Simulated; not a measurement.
# Gd2Pd6B2, r2SCAN: a self-consistent calculation at fixed positions

Program: an electronic-structure code (development build), plane waves with its own PAW datasets. The cell is a slab in vacuum. It was generated, and needn't be a real material.

## Input

Lengths are in Å, energies in eV and positions fractional. Keys for the starting density, mixing and convergence are left out.

```yaml
crystal:
  lattice:
    - [4.032257, 0.0, 0.0]
    - [-0.021972, 4.071317, 0.0]
    - [0.0, 0.0, 23.33215185]
  atoms:
    - { symbol: Gd, position: [0.965617, 0.992087, 0.46760715] }
    - { symbol: Gd, position: [0.908062, 0.975063, 0.63211077] }
    - { symbol: Pd, position: [0.451484, 0.501433, 0.46207828] }
    - { symbol: Pd, position: [0.406237, 0.480608, 0.63569584] }
    - { symbol: Pd, position: [0.99866, 0.511276, 0.36642536] }
    - { symbol: Pd, position: [0.911902, 0.483055, 0.54923976] }
    - { symbol: Pd, position: [0.500593, 0.023175, 0.36430416] }
    - { symbol: Pd, position: [0.439533, 0.964892, 0.55749163] }
    - { symbol: B, position: [0.462682, 0.495581, 0.37626793] }
    - { symbol: B, position: [0.450679, 0.477307, 0.54075911] }
kpoints:
  mp_grid: { grid: [5, 5, 1], shift: [0.5, 0.5, 0.0] }
magnetization:
  spin_polarized: false
scf:
  occupations: { method: fermi_dirac }
hamiltonian:
  pseudopotentials: { kind: paw }
  xc: r2scan
efield:
  axis: 3
  dipole_correction: true
basis:
  ecutwfc: 500
```

## Result

- Free energy: -60904.1784 eV per cell, -6090.4178 eV per atom (its zero depends on the PAW datasets)
- Energy extrapolated to zero smearing: -60904.0091 eV per cell
- Valence electrons: 150
- k-points at the start of the run: 13
- Spin: not polarised

Electrons near each atom are the smooth valence density's integral over a sphere (radii in Å: Gd 1.40, Pd 1.40, B 1.15). The spheres may overlap, only waves up to 11 Å⁻¹ are summed, and the values aren't ionic charges.

| Atom | Electrons |
|---|---|
| Gd 1 | 16.05 |
| Gd 2 | 16.11 |
| Pd 3 | 17.98 |
| Pd 4 | 17.52 |
| Pd 5 | 17.57 |
| Pd 6 | 17.99 |
| Pd 7 | 17.50 |
| Pd 8 | 17.94 |
| B 9 | 3.48 |
| B 10 | 3.89 |

Long-wave Fourier components of the smooth valence density, as its integral over the cell times exp(-iG·r), in electrons:

| h k l | d, Å | Re | Im |
|---|---|---|---|
| 0 0 1 | 23.332 | -121 | 2.43 |
| 0 0 2 | 11.666 | 53.0 | -5.20 |
| 0 0 3 | 7.777 | 10.6 | 8.00 |
| 0 0 4 | 5.833 | -35.5 | -9.55 |
| 0 0 5 | 4.666 | 19.1 | 8.24 |
| 0 1 0 | 4.071 | -6.45 | 1.28 |
| 1 0 0 | 4.032 | -6.33 | -0.88 |
| 0 1 1 | 4.011 | 3.89 | -0.51 |
| 0 1 -1 | 4.011 | 6.79 | -2.40 |
| 1 0 1 | 3.973 | 4.48 | 0.04 |
| 1 0 -1 | 3.973 | 4.88 | 0.64 |
| 0 0 6 | 3.889 | 13.1 | -3.44 |
| 0 1 2 | 3.844 | -0.74 | -0.43 |
| 0 1 -2 | 3.844 | -4.93 | 3.92 |

This state isn't known to be the ground state.
